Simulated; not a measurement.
# CmO2, r2SCAN +U with spin-orbit coupling: a self-consistent calculation at fixed positions

Program: an electronic-structure code (development build), plane waves with its own PAW datasets. The cell is a known structure type with other elements put in, at an estimated volume. It was generated, and needn't be a real material.

## Input

Lengths are in Å, energies in eV and positions fractional. Keys for the starting density, mixing and convergence are left out.

```yaml
crystal:
  lattice:
    - [0.0, 2.65726629, 2.65726629]
    - [2.65726629, 0.0, 2.65726629]
    - [2.65726629, 2.65726629, 0.0]
  atoms:
    - { symbol: Cm, position: [0.0, 0.0, 0.0] }
    - { symbol: O, position: [0.25, 0.25, 0.25] }
    - { symbol: O, position: [0.75, 0.75, 0.75] }
kpoints:
  mp_grid: { grid: [6, 6, 6], shift: [0.0, 0.0, 0.0] }
magnetization:
  noncollinear: true
  spin_orbit: true
scf:
  occupations: { method: fermi_dirac }
hamiltonian:
  pseudopotentials: { kind: paw_fr }
  xc: r2scan
  hubbard:
    projectors: all-electron-ortho-atomic
    sites: [{ species: Cm, l: f, u_eff: 4.18 }]
basis:
  ecutwfc: 500
```

## Result

- Free energy: -17311.0493 eV per cell, -5770.3498 eV per atom (its zero depends on the PAW datasets)
- Energy extrapolated to zero smearing: -17311.0493 eV per cell
- Valence electrons: 30
- k-points at the start of the run: 16
- Spin: spinor wavefunctions, with every site's spin moment under 0.01 μB

Electrons near each atom are the smooth valence density's integral over a sphere (radii in Å: Cm 1.40, O 0.95). The spheres may overlap, only waves up to 11 Å⁻¹ are summed, and the values aren't ionic charges.

| Atom | Electrons |
|---|---|
| Cm 1 | 15.38 |
| O 2 | 5.79 |
| O 3 | 5.79 |

Eigenvalues of the Hubbard occupation matrices (spin and orbital together):

- Cm 1 5f: 0.05 0.05 0.07 0.07 0.07 0.07 0.14 0.14 1.00 1.00 1.00 1.00 1.00 1.00

Long-wave Fourier components of the smooth valence density, as its integral over the cell times exp(-iG·r), in electrons:

| h k l | d, Å | Re | Im |
|---|---|---|---|
| 0 0 1 | 3.068 | 9.67 | 0.00 |
| 0 1 0 | 3.068 | 9.67 | 0.00 |
| 1 0 0 | 3.068 | 9.67 | 0.00 |
| 1 1 1 | 3.068 | 9.67 | 0.00 |
| 0 1 1 | 2.657 | -0.17 | 0.00 |
| 1 0 1 | 2.657 | -0.17 | 0.00 |
| 1 1 0 | 2.657 | -0.17 | 0.00 |
| 1 2 1 | 1.879 | 10.3 | 0.00 |
| 2 1 1 | 1.879 | 10.3 | 0.00 |
| 0 1 -1 | 1.879 | 10.3 | 0.00 |
| 1 0 -1 | 1.879 | 10.3 | 0.00 |
| 1 1 2 | 1.879 | 10.3 | 0.00 |
| 1 -1 0 | 1.879 | 10.3 | 0.00 |
| 1 1 -1 | 1.602 | 3.20 | 0.00 |

A later search on this cell and these settings reached a state 1130 meV per atom lower, so the state above isn't the ground state. An open f shell has many self-consistent states, and a run often ends in a higher one.
